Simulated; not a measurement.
# N4W3, PBE: a self-consistent calculation at fixed positions

Program: an electronic-structure code (development build), plane waves with its own PAW datasets. The cell matches entry 1542200 of the Crystallography Open Database, at 0.996 times its volume per atom.

## Input

Lengths are in Å, energies in eV and positions fractional. Keys for the starting density, mixing and convergence are left out.

```yaml
crystal:
  lattice:
    - [4.116397, 0.0, 0.0]
    - [0.0, 4.116397, 0.0]
    - [0.0, 0.0, 4.116397]
  atoms:
    - { symbol: "N", position: [0.5, 0.5, 0.5] }
    - { symbol: "N", position: [0.5, 0.0, 0.0] }
    - { symbol: "N", position: [0.0, 0.5, 0.0] }
    - { symbol: "N", position: [0.0, 0.0, 0.5] }
    - { symbol: W, position: [0.5, 0.5, 0.0] }
    - { symbol: W, position: [0.0, 0.5, 0.5] }
    - { symbol: W, position: [0.5, 0.0, 0.5] }
kpoints:
  mp_grid: { grid: [5, 5, 5], shift: [0.0, 0.0, 0.0] }
magnetization:
  spin_polarized: false
scf:
  occupations: { method: fermi_dirac }
  lower_state_search: "off"
hamiltonian:
  pseudopotentials: { kind: paw }
  xc: pbe
basis:
  ecutwfc: 420
```

## Result

- Free energy: -32690.5875 eV per cell, -4670.0839 eV per atom (its zero depends on the PAW datasets)
- Energy extrapolated to zero smearing: -32690.5709 eV per cell
- Valence electrons: 62
- k-points at the start of the run: 10
- Spin: not polarised

Electrons near each atom are the smooth valence density's integral over a sphere (radii in Å: N 1.02, W 1.40). The spheres may overlap, only waves up to 11 Å⁻¹ are summed, and the values aren't ionic charges.

| Atom | Electrons |
|---|---|
| N 1 | 5.48 |
| N 2 | 5.14 |
| N 3 | 5.14 |
| N 4 | 5.14 |
| W 5 | 13.30 |
| W 6 | 13.30 |
| W 7 | 13.30 |

Long-wave Fourier components of the smooth valence density, as its integral over the cell times exp(-iG·r), in electrons:

| h k l | d, Å | Re | Im |
|---|---|---|---|
| 0 0 1 | 4.116 | -9.50 | 0.00 |
| 0 1 0 | 4.116 | -9.50 | 0.00 |
| 1 0 0 | 4.116 | -9.50 | 0.00 |
| 0 1 1 | 2.911 | -7.02 | 0.00 |
| 0 1 -1 | 2.911 | -7.02 | 0.00 |
| 1 0 1 | 2.911 | -7.02 | 0.00 |
| 1 0 -1 | 2.911 | -7.02 | 0.00 |
| 1 1 0 | 2.911 | -7.02 | 0.00 |
| 1 -1 0 | 2.911 | -7.02 | 0.00 |
| 1 1 1 | 2.377 | 5.24 | 0.00 |
| 1 1 -1 | 2.377 | 5.24 | 0.00 |
| 1 -1 1 | 2.377 | 5.24 | 0.00 |
| 1 -1 -1 | 2.377 | 5.24 | 0.00 |
| 0 0 2 | 2.058 | 21.2 | 0.00 |

This state isn't known to be the ground state.
